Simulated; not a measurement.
# Se6Tl6B2, r2SCAN: a self-consistent calculation at fixed positions

Program: an electronic-structure code (development build), plane waves with its own PAW datasets. The cell is strained, with displaced atoms. It was generated, and needn't be a real material.

## Input

Lengths are in Å, energies in eV and positions fractional. Keys for the starting density, mixing and convergence are left out.

```yaml
crystal:
  lattice:
    - [5.5736, -0.030719, -0.029885]
    - [-0.055928, 10.289316, 0.131209]
    - [-0.945972, 0.093255, 6.850948]
  atoms:
    - { symbol: Se, position: [0.685002, 0.258784, 0.453728] }
    - { symbol: Se, position: [0.330691, 0.736248, 0.557612] }
    - { symbol: Se, position: [0.258678, 0.068823, 0.185453] }
    - { symbol: Se, position: [0.758204, 0.591375, 0.837187] }
    - { symbol: Se, position: [0.760802, 0.922995, 0.848591] }
    - { symbol: Se, position: [0.224517, 0.420765, 0.17517] }
    - { symbol: Tl, position: [0.739612, 0.574294, 0.307215] }
    - { symbol: Tl, position: [0.283865, 0.044736, 0.659611] }
    - { symbol: Tl, position: [0.268115, 0.442256, 0.641964] }
    - { symbol: Tl, position: [0.743184, 0.940045, 0.32942] }
    - { symbol: Tl, position: [0.800501, 0.268943, 0.982047] }
    - { symbol: Tl, position: [0.225537, 0.754138, 0.996291] }
    - { symbol: B, position: [0.38549, 0.238777, 0.260349] }
    - { symbol: B, position: [0.58746, 0.75099, 0.759702] }
kpoints:
  mp_grid: { grid: [3, 2, 3], shift: [0.5, 0.0, 0.0] }
magnetization:
  spin_polarized: false
scf:
  occupations: { method: fermi_dirac }
  lower_state_search: "off"
hamiltonian:
  pseudopotentials: { kind: paw }
  xc: r2scan
basis:
  ecutwfc: 500
```

## Result

- Free energy: -101938.2380 eV per cell, -7281.3027 eV per atom (its zero depends on the PAW datasets)
- Energy extrapolated to zero smearing: -101938.2376 eV per cell
- Valence electrons: 180
- k-points at the start of the run: 10
- Spin: not polarised

Electrons near each atom are the smooth valence density's integral over a sphere (radii in Å: Se 1.40, Tl 1.40, B 1.15). The spheres may overlap, only waves up to 11 Å⁻¹ are summed, and the values aren't ionic charges.

| Atom | Electrons |
|---|---|
| Se 1 | 15.08 |
| Se 2 | 15.25 |
| Se 3 | 15.16 |
| Se 4 | 15.18 |
| Se 5 | 15.07 |
| Se 6 | 15.05 |
| Tl 7 | 11.14 |
| Tl 8 | 11.17 |
| Tl 9 | 11.17 |
| Tl 10 | 11.15 |
| Tl 11 | 11.14 |
| Tl 12 | 11.19 |
| B 13 | 2.81 |
| B 14 | 3.07 |

Long-wave Fourier components of the smooth valence density, as its integral over the cell times exp(-iG·r), in electrons:

| h k l | d, Å | Re | Im |
|---|---|---|---|
| 0 1 0 | 10.286 | -1.17 | 4.02 |
| 0 0 1 | 6.844 | 0.74 | -1.70 |
| 0 1 1 | 5.766 | -22.4 | 3.58 |
| 0 1 -1 | 5.632 | 23.8 | 3.74 |
| 1 0 0 | 5.517 | -12.7 | 0.39 |
| 0 2 0 | 5.143 | 7.97 | 1.76 |
| 1 -1 0 | 4.877 | -3.49 | 1.59 |
| 1 1 0 | 4.847 | -1.89 | -3.06 |
| 1 0 -1 | 4.628 | 28.7 | 7.60 |
| 1 -1 -1 | 4.258 | 14.0 | 1.13 |
| 1 1 -1 | 4.184 | -15.5 | -8.15 |
| 0 2 1 | 4.163 | 7.31 | -1.83 |
| 0 2 -1 | 4.062 | 5.92 | 7.33 |
| 1 0 1 | 4.025 | 8.59 | 3.06 |

This state isn't known to be the ground state.
